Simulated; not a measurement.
# Ag3NIn, revPBE: a self-consistent calculation at fixed positions

Program: an electronic-structure code (development build), plane waves with its own PAW datasets. The cell is a known structure type with other elements put in, then strained and with its atoms displaced. It was generated, and needn't be a real material.

## Input

Lengths are in Å, energies in eV and positions fractional. Keys for the starting density, mixing and convergence are left out.

```yaml
crystal:
  lattice:
    - [4.70841, -0.156626, -0.003196]
    - [-0.156626, 4.6003, -0.022257]
    - [-0.003196, -0.022257, 4.459444]
  atoms:
    - { symbol: Ag, position: [0.496973, 0.491945, 0.998844] }
    - { symbol: Ag, position: [0.991891, 0.480008, 0.495227] }
    - { symbol: Ag, position: [0.508859, 0.992935, 0.495709] }
    - { symbol: "N", position: [0.507518, 0.502433, 0.514587] }
    - { symbol: In, position: [0.996073, 0.003987, 0.995045] }
kpoints:
  mp_grid: { grid: [4, 4, 4], shift: [0.0, 0.0, 0.5] }
magnetization:
  spin_polarized: false
scf:
  occupations: { method: fermi_dirac, width: 0.0214 }
  lower_state_search: "off"
hamiltonian:
  pseudopotentials: { kind: paw }
  xc: revpbe
basis:
  ecutwfc: 420
```

## Result

- Free energy: -28774.8489 eV per cell, -5754.9698 eV per atom (its zero depends on the PAW datasets)
- Energy extrapolated to zero smearing: -28774.8471 eV per cell
- Valence electrons: 75
- k-points at the start of the run: 32
- Spin: not polarised

Electrons near each atom are the smooth valence density's integral over a sphere (radii in Å: Ag 1.40, N 1.02, In 1.40). The spheres may overlap, only waves up to 11 Å⁻¹ are summed, and the values aren't ionic charges.

| Atom | Electrons |
|---|---|
| Ag 1 | 18.03 |
| Ag 2 | 17.96 |
| Ag 3 | 17.99 |
| N 4 | 4.61 |
| In 5 | 11.32 |

Long-wave Fourier components of the smooth valence density, as its integral over the cell times exp(-iG·r), in electrons:

| h k l | d, Å | Re | Im |
|---|---|---|---|
| 1 0 0 | 4.700 | -10.1 | 1.84 |
| 0 1 0 | 4.592 | -9.88 | -2.26 |
| 0 0 1 | 4.459 | -9.96 | -0.09 |
| 1 -1 0 | 3.401 | -1.61 | 2.27 |
| 1 0 -1 | 3.238 | -1.79 | -1.43 |
| 1 0 1 | 3.232 | -1.75 | -1.86 |
| 0 1 -1 | 3.215 | -1.81 | 0.29 |
| 0 1 1 | 3.183 | -1.87 | 0.02 |
| 1 1 0 | 3.180 | -1.60 | -1.47 |
| 1 -1 1 | 2.712 | 38.7 | -0.74 |
| 1 -1 -1 | 2.697 | 38.4 | -3.21 |
| 1 1 -1 | 2.599 | 37.2 | 1.62 |
| 1 1 1 | 2.579 | 36.8 | 3.97 |
| 2 0 0 | 2.350 | 38.8 | 0.35 |

This state isn't known to be the ground state.
